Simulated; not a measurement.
# Yb4Ir4Pd4, PBE: a self-consistent calculation at fixed positions

Program: an electronic-structure code (development build), plane waves with its own PAW datasets. The cell is disordered. It was generated, and needn't be a real material.

## Input

Lengths are in Å, energies in eV and positions fractional. Keys for the starting density, mixing and convergence are left out.

```yaml
crystal:
  lattice:
    - [7.693684, 0.193758, 0.139989]
    - [0.560449, 6.309419, 0.365421]
    - [1.212161, 0.168061, 5.850504]
  atoms:
    - { symbol: Yb, position: [0.623662, 0.101917, 0.543827] }
    - { symbol: Yb, position: [0.216555, 0.009214, 0.649709] }
    - { symbol: Yb, position: [0.976721, 0.776818, 0.405769] }
    - { symbol: Yb, position: [0.79008, 0.933516, 0.982883] }
    - { symbol: Ir, position: [0.353164, 0.364444, 0.327599] }
    - { symbol: Ir, position: [0.135487, 0.620438, 0.947669] }
    - { symbol: Ir, position: [0.945357, 0.322106, 0.494648] }
    - { symbol: Ir, position: [0.760224, 0.475643, 0.141124] }
    - { symbol: Pd, position: [0.479083, 0.625852, 0.968148] }
    - { symbol: Pd, position: [0.057491, 0.220251, 0.062577] }
    - { symbol: Pd, position: [0.379618, 0.025299, 0.063744] }
    - { symbol: Pd, position: [0.490716, 0.651137, 0.521091] }
kpoints:
  mp_grid: { grid: [3, 3, 3], shift: [0.0, 0.5, 0.5] }
magnetization:
  spin_polarized: false
scf:
  occupations: { method: fermi_dirac }
  lower_state_search: "off"
hamiltonian:
  pseudopotentials: { kind: paw }
  xc: pbe
basis:
  ecutwfc: 420
```

## Result

- Free energy: -130809.1594 eV per cell, -10900.7633 eV per atom (its zero depends on the PAW datasets)
- Energy extrapolated to zero smearing: -130808.7285 eV per cell
- Valence electrons: 236
- k-points at the start of the run: 14
- Spin: not polarised

Electrons near each atom are the smooth valence density's integral over a sphere (radii in Å: Yb 1.40, Ir 1.40, Pd 1.40). The spheres may overlap, only waves up to 11 Å⁻¹ are summed, and the values aren't ionic charges.

| Atom | Electrons |
|---|---|
| Yb 1 | 22.05 |
| Yb 2 | 22.11 |
| Yb 3 | 22.03 |
| Yb 4 | 22.02 |
| Ir 5 | 15.66 |
| Ir 6 | 15.65 |
| Ir 7 | 15.68 |
| Ir 8 | 15.65 |
| Pd 9 | 17.23 |
| Pd 10 | 17.29 |
| Pd 11 | 17.17 |
| Pd 12 | 17.10 |

Long-wave Fourier components of the smooth valence density, as its integral over the cell times exp(-iG·r), in electrons:

| h k l | d, Å | Re | Im |
|---|---|---|---|
| 1 0 0 | 7.473 | 3.02 | -5.33 |
| 0 1 0 | 6.283 | 18.2 | 5.35 |
| 0 0 1 | 5.811 | 1.43 | -13.7 |
| 1 0 1 | 5.146 | 14.0 | -9.33 |
| 1 1 0 | 5.050 | 0.86 | -4.60 |
| 1 -1 0 | 4.600 | 7.13 | 3.81 |
| 0 1 1 | 4.446 | -14.4 | 35.9 |
| 1 1 1 | 4.275 | 0.64 | 0.49 |
| 1 0 -1 | 4.178 | -7.00 | 6.84 |
| 0 1 -1 | 4.107 | 4.48 | -14.0 |
| 1 -1 1 | 3.741 | 1.61 | 9.66 |
| 2 0 0 | 3.736 | 15.1 | 6.77 |
| 2 0 1 | 3.498 | 1.24 | -4.07 |
| 1 -1 -1 | 3.486 | 19.9 | 32.5 |

This state isn't known to be the ground state.
